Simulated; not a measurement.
# CrMnAl, LDA: a self-consistent calculation at fixed positions

Program: an electronic-structure code (development build), plane waves with its own PAW datasets. The cell is a known structure type with other elements put in, at an estimated volume. It was generated, and needn't be a real material.

## Input

Lengths are in Å, energies in eV and positions fractional. Keys for the starting density, mixing and convergence are left out.

```yaml
crystal:
  lattice:
    - [2.58221171, 0.0, 0.0]
    - [-1.29110586, 2.23626094, 0.0]
    - [0.0, 0.0, 6.32497265]
  atoms:
    - { symbol: Cr, position: [0.0, 0.0, 0.0], spin: 2.01, spin_axis: [-0.75077, 0.65813, 0.05667] }
    - { symbol: Mn, position: [0.333333333, 0.666666667, 0.333333333], spin: 3.01, spin_axis: [0.86317, 0.18448, 0.47] }
    - { symbol: Al, position: [0.666666667, 0.333333333, 0.666666667] }
kpoints:
  mp_grid: { grid: [8, 8, 3], shift: [0.0, 0.0, 0.0] }
magnetization:
  noncollinear: true
  spin_orbit: false
scf:
  occupations: { method: fermi_dirac, width: 0.1269 }
hamiltonian:
  pseudopotentials: { kind: paw }
  xc: lda
basis:
  ecutwfc: 420
```

## Result

The moments were held by a constraint that the input above leaves out: spin_locking {"lock_directions": true}.

- Free energy: -7676.7710 eV per cell, -2558.9237 eV per atom (its zero depends on the PAW datasets)
- Energy extrapolated to zero smearing: -7676.6653 eV per cell
- Valence electrons: 32
- k-points at the start of the run: 25
- Spin: spinor wavefunctions
- Total spin moment of the cell: about (0.5, 0.2, 0.3) μB

Electrons near each atom are the smooth valence density's integral over a sphere (radii in Å: Cr 1.40, Mn 1.40, Al 1.40). The spheres may overlap, only waves up to 11 Å⁻¹ are summed, and the values aren't ionic charges. The spin moments are the program's own, under a smooth weight round each atom that overlaps its neighbours', so an atom can show some of a neighbour's spin and they needn't add up to the total.

| Atom | Electrons | Spin moment (x, y, z), μB |
|---|---|---|
| Cr 1 | 13.82 | -0.04, 0.03, 0.00 |
| Mn 2 | 14.93 | 0.55, 0.12, 0.30 |
| Al 3 | 2.77 | 0.01, 0.00, 0.00 |

Long-wave Fourier components of the smooth valence density, as its integral over the cell times exp(-iG·r), in electrons:

| h k l | d, Å | Re | Im |
|---|---|---|---|
| 0 0 1 | 6.325 | 4.75 | -10.0 |
| 0 0 2 | 3.163 | 4.03 | 8.78 |
| 1 0 0 | 2.236 | 3.20 | -7.18 |
| 1 -1 0 | 2.236 | 3.20 | 7.18 |
| 0 1 0 | 2.236 | 3.20 | 7.18 |
| 0 1 1 | 2.108 | 14.7 | 0.00 |
| 0 1 -1 | 2.108 | 3.03 | -6.85 |
| 1 0 1 | 2.108 | 3.03 | 6.85 |
| 1 0 -1 | 2.108 | 14.7 | 0.00 |
| 1 -1 1 | 2.108 | 14.7 | 0.00 |
| 1 -1 -1 | 2.108 | 3.03 | -6.85 |
| 0 0 3 | 2.108 | 14.7 | 0.00 |
| 1 0 2 | 1.826 | 12.4 | -0.01 |
| 1 0 -2 | 1.826 | 2.62 | 5.98 |
